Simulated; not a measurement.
# Ir2LiO6Ag3, a composed functional: a self-consistent calculation at fixed positions

Program: an electronic-structure code (development build), plane waves with its own PAW datasets. The cell is strained, with displaced atoms. It was generated, and needn't be a real material.

## Input

Lengths are in Å, energies in eV and positions fractional. Keys for the starting density, mixing and convergence are left out.

```yaml
crystal:
  lattice:
    - [2.739422, 4.720318, 0.020494]
    - [2.675866, -4.683598, -0.010127]
    - [1.831075, -0.008413, -6.356491]
  atoms:
    - { symbol: Ir, position: [0.333814, 0.658658, 0.990423] }
    - { symbol: Ir, position: [0.660302, 0.343699, 0.002802] }
    - { symbol: Li, position: [0.999525, 0.997712, 0.003723] }
    - { symbol: O, position: [0.424449, 0.430455, 0.823555] }
    - { symbol: O, position: [0.557546, 0.593481, 0.188362] }
    - { symbol: O, position: [0.75046, 0.068254, 0.821042] }
    - { symbol: O, position: [0.912607, 0.254944, 0.177523] }
    - { symbol: O, position: [0.272444, 0.924921, 0.156417] }
    - { symbol: O, position: [0.047311, 0.71174, 0.839147] }
    - { symbol: Ag, position: [0.817724, 0.162279, 0.489164] }
    - { symbol: Ag, position: [0.158556, 0.825075, 0.514204] }
    - { symbol: Ag, position: [0.49733, 0.489176, 0.507761] }
kpoints:
  mp_grid: { grid: [4, 4, 3], shift: [0.5, 0.0, 0.0] }
magnetization:
  spin_polarized: false
scf:
  occupations: { method: fermi_dirac }
  lower_state_search: "off"
hamiltonian:
  pseudopotentials: { kind: paw }
  xc: { exchange: r2scan, correlation: pbe }
basis:
  ecutwfc: 500
```

## Result

- Free energy: -50313.2554 eV per cell, -4192.7713 eV per atom (its zero depends on the PAW datasets)
- Energy extrapolated to zero smearing: -50313.1159 eV per cell
- Valence electrons: 130
- k-points at the start of the run: 24
- Spin: not polarised

Electrons near each atom are the smooth valence density's integral over a sphere (radii in Å: Ir 1.40, Li 1.40, O 0.95, Ag 1.40). The spheres may overlap, only waves up to 11 Å⁻¹ are summed, and the values aren't ionic charges.

| Atom | Electrons |
|---|---|
| Ir 1 | 16.06 |
| Ir 2 | 15.92 |
| Li 3 | 3.18 |
| O 4 | 5.76 |
| O 5 | 5.68 |
| O 6 | 5.59 |
| O 7 | 5.66 |
| O 8 | 5.64 |
| O 9 | 5.70 |
| Ag 10 | 18.15 |
| Ag 11 | 17.99 |
| Ag 12 | 18.15 |

Long-wave Fourier components of the smooth valence density, as its integral over the cell times exp(-iG·r), in electrons:

| h k l | d, Å | Re | Im |
|---|---|---|---|
| 0 0 1 | 6.360 | -3.39 | 1.66 |
| 1 -1 0 | 4.702 | -10.5 | 0.06 |
| 1 0 0 | 4.583 | -12.7 | 1.38 |
| 0 1 0 | 4.526 | -13.3 | 0.42 |
| 1 0 1 | 4.229 | -8.29 | -1.15 |
| 0 1 1 | 4.199 | -14.2 | -0.23 |
| 1 -1 -1 | 3.792 | -9.97 | -0.37 |
| 1 -1 1 | 3.769 | -6.16 | 1.80 |
| 1 0 -1 | 3.357 | -9.53 | -1.91 |
| 0 1 -1 | 3.327 | -6.44 | 2.79 |
| 0 0 2 | 3.180 | 45.9 | -0.78 |
| 1 0 2 | 2.966 | -11.3 | 0.17 |
| 0 1 2 | 2.961 | -6.28 | -1.19 |
| 2 -1 0 | 2.703 | -36.6 | -2.70 |

This state isn't known to be the ground state.
